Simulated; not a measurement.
# C8, r2SCANh: a self-consistent calculation at fixed positions

Program: an electronic-structure code (development build), plane waves with its own PAW datasets. The cell is strained, with displaced atoms. It was generated, and needn't be a real material.

## Input

Lengths are in Å, energies in eV and positions fractional. Keys for the starting density, mixing and convergence are left out.

```yaml
crystal:
  lattice:
    - [-0.011702, -0.012971, 3.67456]
    - [3.65888, 0.001639, -0.011702]
    - [1.825228, 3.653665, 1.818458]
  atoms:
    - { symbol: C, position: [0.982614, 0.089992, 0.009488] }
    - { symbol: C, position: [0.474338, 0.599171, 0.997766] }
    - { symbol: C, position: [0.721976, 0.238313, 0.506261] }
    - { symbol: C, position: [0.331412, 0.792672, 0.458608] }
    - { symbol: C, position: [0.077058, 0.198891, 0.262119] }
    - { symbol: C, position: [0.637188, 0.703603, 0.235759] }
    - { symbol: C, position: [0.834466, 0.341813, 0.757952] }
    - { symbol: C, position: [0.344693, 0.815846, 0.792462] }
kpoints:
  mp_grid: { grid: [4, 4, 3], shift: [0, 0, 0] }
magnetization:
  spin_polarized: false
scf:
  occupations: { method: gaussian, width: 0.0911 }
hamiltonian:
  pseudopotentials: { kind: paw }
  xc: r2scanh
basis:
  ecutwfc: 500
```

## Result

The hybrid ran on the mesh above. Its free energy and density were then corrected to a 6×6×5 mesh, by adding the change that an r2SCAN run showed between the two meshes.

- Free energy: -2002.3783 eV per cell, -250.2973 eV per atom (its zero depends on the PAW datasets)
- Valence electrons: 32
- k-points at the start of the run: 26
- Spin: not polarised

Electrons near each atom are the smooth valence density's integral over a sphere (radii in Å: C 1.06). The spheres may overlap, only waves up to 11 Å⁻¹ are summed, and the values aren't ionic charges.

| Atom | Electrons |
|---|---|
| C 1 | 4.62 |
| C 2 | 4.85 |
| C 3 | 4.63 |
| C 4 | 4.48 |
| C 5 | 4.59 |
| C 6 | 4.81 |
| C 7 | 4.31 |
| C 8 | 4.87 |

Long-wave Fourier components of the smooth valence density, as its integral over the cell times exp(-iG·r), in electrons:

| h k l | d, Å | Re | Im |
|---|---|---|---|
| 0 0 1 | 3.659 | 0.94 | -0.75 |
| 1 0 0 | 3.293 | -1.21 | 0.93 |
| 1 0 1 | 3.275 | 0.90 | -1.22 |
| 0 1 1 | 3.274 | -0.15 | 0.41 |
| 0 1 0 | 3.272 | 0.60 | 0.30 |
| 1 -1 0 | 2.601 | -1.58 | 5.28 |
| 1 1 1 | 2.584 | -0.05 | 1.42 |
| 1 -1 -1 | 2.126 | 2.97 | 6.63 |
| 1 1 0 | 2.115 | 5.30 | -6.93 |
| 1 -1 1 | 2.114 | 5.93 | -3.07 |
| 1 1 2 | 2.107 | 5.79 | 3.97 |
| 1 0 -1 | 2.039 | 0.43 | -0.04 |
| 0 1 2 | 2.030 | -0.35 | 0.15 |
| 0 1 -1 | 2.029 | -0.54 | 1.05 |

This state isn't known to be the ground state.
